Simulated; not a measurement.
# F4Ni2, PBE +U: a self-consistent calculation at fixed positions

Program: an electronic-structure code (development build), plane waves with its own PAW datasets. The cell is a known structure type with other elements put in, at an estimated volume. It was generated, and needn't be a real material.

## Input

Lengths are in Å, energies in eV and positions fractional. Keys for the starting density, mixing and convergence are left out.

```yaml
crystal:
  lattice:
    - [0.0, 3.90613181, 0.0]
    - [3.90613181, 0.0, 0.0]
    - [1.9530654, 1.9530654, -4.88395925]
  atoms:
    - { symbol: F, position: [0.4156, 0.1656, 0.6688] }
    - { symbol: F, position: [0.1656, 0.4156, 0.1688] }
    - { symbol: F, position: [0.5844, 0.8344, 0.3312] }
    - { symbol: F, position: [0.8344, 0.5844, 0.8312] }
    - { symbol: Ni, position: [0.625, 0.375, 0.25] }
    - { symbol: Ni, position: [0.375, 0.625, 0.75] }
kpoints:
  mp_grid: { grid: [5, 5, 4], shift: [0.0, 0.0, 0.0] }
magnetization:
  spin_polarized: true
scf:
  occupations: { method: fermi_dirac }
hamiltonian:
  pseudopotentials: { kind: paw }
  xc: pbe
  hubbard:
    projectors: all-electron-ortho-atomic
    sites:
      - { species: Ni, l: d, u_eff: 1.78 }
      - { species: F, l: p, u_eff: 0.0 }
    v: [{ species: [Ni, F], l: [d, p], v: 0.96, r_cut: 2.392 }]
total_charge: -1
basis:
  ecutwfc: 420
```

## Result

- Free energy: -14903.5346 eV per cell, -2483.9224 eV per atom (its zero depends on the PAW datasets)
- Energy extrapolated to zero smearing: -14903.4986 eV per cell
- Valence electrons: 65
- k-points at the start of the run: 33
- Spin: collinear
- Total spin moment of the cell: about 3.0 μB

Electrons near each atom are the smooth valence density's integral over a sphere (radii in Å: F 0.96, Ni 1.38). The spheres may overlap, only waves up to 11 Å⁻¹ are summed, and the values aren't ionic charges. The spin moments are the program's own, from other spheres that don't overlap.

| Atom | Electrons | Spin moment, μB |
|---|---|---|
| F 1 | 6.77 | 0.09 |
| F 2 | 6.77 | 0.09 |
| F 3 | 6.77 | 0.09 |
| F 4 | 6.77 | 0.09 |
| Ni 5 | 17.94 | 1.27 |
| Ni 6 | 17.94 | 1.27 |

Long-wave Fourier components of the smooth valence density, as its integral over the cell times exp(-iG·r), in electrons:

| h k l | d, Å | Re | Im |
|---|---|---|---|
| 1 0 1 | 3.627 | 24.9 | 0.00 |
| 0 1 0 | 3.627 | -24.9 | 0.00 |
| 0 1 1 | 3.627 | -24.9 | 0.00 |
| 1 0 0 | 3.627 | -24.9 | 0.00 |
| 0 1 2 | 2.501 | 7.92 | 0.00 |
| 0 1 -1 | 2.501 | 7.92 | 0.00 |
| 1 0 2 | 2.501 | 7.92 | 0.00 |
| 1 0 -1 | 2.501 | -7.92 | 0.00 |
| 0 0 2 | 2.442 | -34.6 | 0.00 |
| 1 1 2 | 2.404 | -7.61 | 0.00 |
| 1 -1 1 | 2.404 | -7.61 | 0.00 |
| 1 1 0 | 2.404 | 7.61 | 0.00 |
| 1 -1 -1 | 2.404 | 7.61 | 0.00 |
| 0 2 1 | 1.953 | 36.3 | 0.00 |

This state isn't known to be the ground state.
